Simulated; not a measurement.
# Cu2Zr4, PBE: a self-consistent calculation at fixed positions

Program: an electronic-structure code (development build), plane waves with its own PAW datasets. The cell is a known structure type with other elements put in, at an estimated volume. It was generated, and needn't be a real material.

## Input

Lengths are in Å, energies in eV and positions fractional. Keys for the starting density, mixing and convergence are left out.

```yaml
crystal:
  lattice:
    - [-3.083983, 3.083983, 2.528818]
    - [3.083983, -3.083983, 2.528818]
    - [3.083983, 3.083983, -2.528818]
  atoms:
    - { symbol: Cu, position: [0.25, 0.25, 0.0] }
    - { symbol: Cu, position: [0.75, 0.75, 0.0] }
    - { symbol: Zr, position: [0.663, 0.163, 0.826] }
    - { symbol: Zr, position: [0.163, 0.337, 0.5] }
    - { symbol: Zr, position: [0.337, 0.837, 0.174] }
    - { symbol: Zr, position: [0.837, 0.663, 0.5] }
kpoints:
  mp_grid: { grid: [5, 5, 4], shift: [0.5, 0.5, 0.0] }
magnetization:
  spin_polarized: false
scf:
  occupations: { method: fermi_dirac }
  lower_state_search: "off"
hamiltonian:
  pseudopotentials: { kind: paw }
  xc: pbe
basis:
  ecutwfc: 420
```

## Result

- Free energy: -29984.8641 eV per cell, -4997.4773 eV per atom (its zero depends on the PAW datasets)
- Energy extrapolated to zero smearing: -29984.7542 eV per cell
- Valence electrons: 86
- k-points at the start of the run: 33
- Spin: not polarised

Electrons near each atom are the smooth valence density's integral over a sphere (radii in Å: Cu 1.40, Zr 1.40). The spheres may overlap, only waves up to 11 Å⁻¹ are summed, and the values aren't ionic charges.

| Atom | Electrons |
|---|---|
| Cu 1 | 19.26 |
| Cu 2 | 19.26 |
| Zr 3 | 10.40 |
| Zr 4 | 10.40 |
| Zr 5 | 10.40 |
| Zr 6 | 10.40 |

Long-wave Fourier components of the smooth valence density, as the integral over the cell of the density times exp(-iG·r), in electrons:

| h k l | d, Å | Re | Im |
|---|---|---|---|
| 1 -1 0 | 4.361 | 24.0 | 0.00 |
| 0 0 1 | 4.361 | 24.0 | 0.00 |
| 1 -1 -1 | 3.084 | 18.1 | 0.00 |
| 1 -1 1 | 3.084 | 18.1 | 0.00 |
| 1 1 -1 | 2.529 | -7.70 | 0.00 |
| 2 -1 -1 | 2.422 | -13.4 | 0.00 |
| 0 1 1 | 2.422 | 13.4 | 0.00 |
| 0 1 -2 | 2.422 | -13.4 | 0.00 |
| 1 0 1 | 2.422 | -13.4 | 0.00 |
| 1 0 -2 | 2.422 | 13.4 | 0.00 |
| 1 -2 0 | 2.422 | -13.4 | 0.00 |
| 1 -2 1 | 2.422 | 13.4 | 0.00 |
| 2 -1 0 | 2.422 | 13.4 | 0.00 |
| 0 2 -1 | 2.188 | -28.2 | 0.00 |

This state isn't known to be the ground state.
